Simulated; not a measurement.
# Li3CaPb2, a composed functional: a self-consistent calculation at fixed positions

Program: an electronic-structure code (development build), plane waves with its own PAW datasets. The cell is a known structure type with other elements put in, at an estimated volume, with no exact symmetry. It was generated, and needn't be a real material.

## Input

Lengths are in Å, energies in eV and positions fractional. Keys for the starting density, mixing and convergence are left out.

```yaml
crystal:
  lattice:
    - [2.31862954, 4.01869596, -0.00177866]
    - [-2.32397345, 4.02178055, -0.00272707]
    - [0.00151548, -0.00415715, 7.41594778]
  atoms:
    - { symbol: Li, position: [0.352585, 0.341462, 0.647634] }
    - { symbol: Li, position: [0.676963, 0.669439, 0.35888] }
    - { symbol: Li, position: [0.008265, 0.996862, 0.520495] }
    - { symbol: Ca, position: [0.057196, 0.944919, 0.053413] }
    - { symbol: Pb, position: [0.272468, 0.353081, 0.287883] }
    - { symbol: Pb, position: [0.728203, 0.610036, 0.750151] }
kpoints:
  mp_grid: { grid: [5, 5, 3], shift: [0.0, 0.0, 0.0] }
magnetization:
  spin_polarized: false
scf:
  occupations: { method: fermi_dirac }
  lower_state_search: "off"
hamiltonian:
  pseudopotentials: { kind: paw }
  xc: { exchange: { rpw86: 0.83, pbe: 0.17 }, correlation: pbe }
basis:
  ecutwfc: 420
```

## Result

- Free energy: -26403.9207 eV per cell, -4400.6535 eV per atom (its zero depends on the PAW datasets)
- Energy extrapolated to zero smearing: -26403.8785 eV per cell
- Valence electrons: 47
- k-points at the start of the run: 38
- Spin: not polarised

Electrons near each atom are the smooth valence density's integral over a sphere (radii in Å: Li 1.40, Ca 1.40, Pb 1.40). The spheres may overlap, only waves up to 11 Å⁻¹ are summed, and the values aren't ionic charges.

| Atom | Electrons |
|---|---|
| Li 1 | 2.83 |
| Li 2 | 2.88 |
| Li 3 | 2.62 |
| Ca 4 | 8.42 |
| Pb 5 | 12.21 |
| Pb 6 | 12.09 |

Long-wave Fourier components of the smooth valence density, as its integral over the cell times exp(-iG·r), in electrons:

| h k l | d, Å | Re | Im |
|---|---|---|---|
| 0 0 1 | 7.416 | -0.62 | -2.16 |
| 0 1 0 | 4.023 | -6.89 | 0.90 |
| 1 1 0 | 4.020 | -4.86 | -1.24 |
| 1 0 0 | 4.018 | 3.67 | -2.35 |
| 0 0 2 | 3.708 | -11.1 | -0.33 |
| 0 1 -1 | 3.537 | 15.0 | 6.93 |
| 1 1 -1 | 3.536 | -4.07 | -1.48 |
| 0 1 1 | 3.535 | -2.78 | 0.12 |
| 1 0 -1 | 3.533 | 20.2 | 1.84 |
| 1 1 1 | 3.533 | 17.1 | -1.62 |
| 1 0 1 | 3.533 | -9.90 | -2.10 |
| 0 1 -2 | 2.728 | 14.0 | 7.15 |
| 1 1 -2 | 2.727 | 13.0 | 7.39 |
| 1 0 -2 | 2.725 | 8.64 | 1.50 |

This state isn't known to be the ground state.
